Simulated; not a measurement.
# V2Zr2B2, r2SCANh: a self-consistent calculation at fixed positions

Program: an electronic-structure code (development build), plane waves with its own PAW datasets. The cell is a known structure type with other elements put in, at an estimated volume. It was generated, and needn't be a real material.

## Input

Lengths are in Å, energies in eV and positions fractional. Keys for the starting density, mixing and convergence are left out.

```yaml
crystal:
  lattice:
    - [3.481672, 0.0, 0.0]
    - [0.0, 3.481672, 0.0]
    - [0.0, 0.0, 6.79562]
  atoms:
    - { symbol: V, position: [0.0, 0.0, 0.0] }
    - { symbol: V, position: [0.5, 0.5, 0.0] }
    - { symbol: Zr, position: [0.5, 0.0, 0.64] }
    - { symbol: Zr, position: [0.0, 0.5, 0.36] }
    - { symbol: B, position: [0.5, 0.0, 0.255] }
    - { symbol: B, position: [0.0, 0.5, 0.745] }
kpoints:
  mp_grid: { grid: [3, 3, 2], shift: [0, 0, 0] }
magnetization:
  spin_polarized: false
scf:
  occupations: { method: fermi_dirac }
hamiltonian:
  pseudopotentials: { kind: paw }
  xc: r2scanh
basis:
  ecutwfc: 500
```

## Result

The hybrid ran on the mesh above. Its free energy and density were then corrected to a 5×5×3 mesh, by adding the change that an r2SCAN run showed between the two meshes.

- Free energy: -14537.8546 eV per cell, -2422.9758 eV per atom (its zero depends on the PAW datasets)
- Valence electrons: 56
- k-points at the start of the run: 6
- Spin: not polarised

Electrons near each atom are the smooth valence density's integral over a sphere (radii in Å: V 1.40, Zr 1.40, B 1.15). The spheres may overlap, only waves up to 11 Å⁻¹ are summed, and the values aren't ionic charges.

| Atom | Electrons |
|---|---|
| V 1 | 12.56 |
| V 2 | 12.56 |
| Zr 3 | 10.11 |
| Zr 4 | 10.11 |
| B 5 | 2.80 |
| B 6 | 2.80 |

Long-wave Fourier components of the smooth valence density, as its integral over the cell times exp(-iG·r), in electrons:

| h k l | d, Å | Re | Im |
|---|---|---|---|
| 0 0 1 | 6.796 | 10.3 | 0.00 |
| 0 0 2 | 3.398 | 12.3 | 0.00 |
| 0 1 1 | 3.099 | 0.00 | 6.48 |
| 0 1 -1 | 3.099 | 0.00 | -6.48 |
| 1 0 1 | 3.099 | 0.00 | -6.48 |
| 1 0 -1 | 3.099 | 0.00 | 6.48 |
| 1 1 0 | 2.462 | 3.09 | 0.00 |
| 1 -1 0 | 2.462 | 3.09 | 0.00 |
| 0 1 2 | 2.432 | 0.00 | -8.46 |
| 0 1 -2 | 2.432 | 0.00 | 8.46 |
| 1 0 2 | 2.432 | 0.00 | 8.46 |
| 1 0 -2 | 2.432 | 0.00 | -8.46 |
| 1 1 1 | 2.315 | 18.4 | 0.00 |
| 1 1 -1 | 2.315 | 18.4 | 0.00 |

This state isn't known to be the ground state.
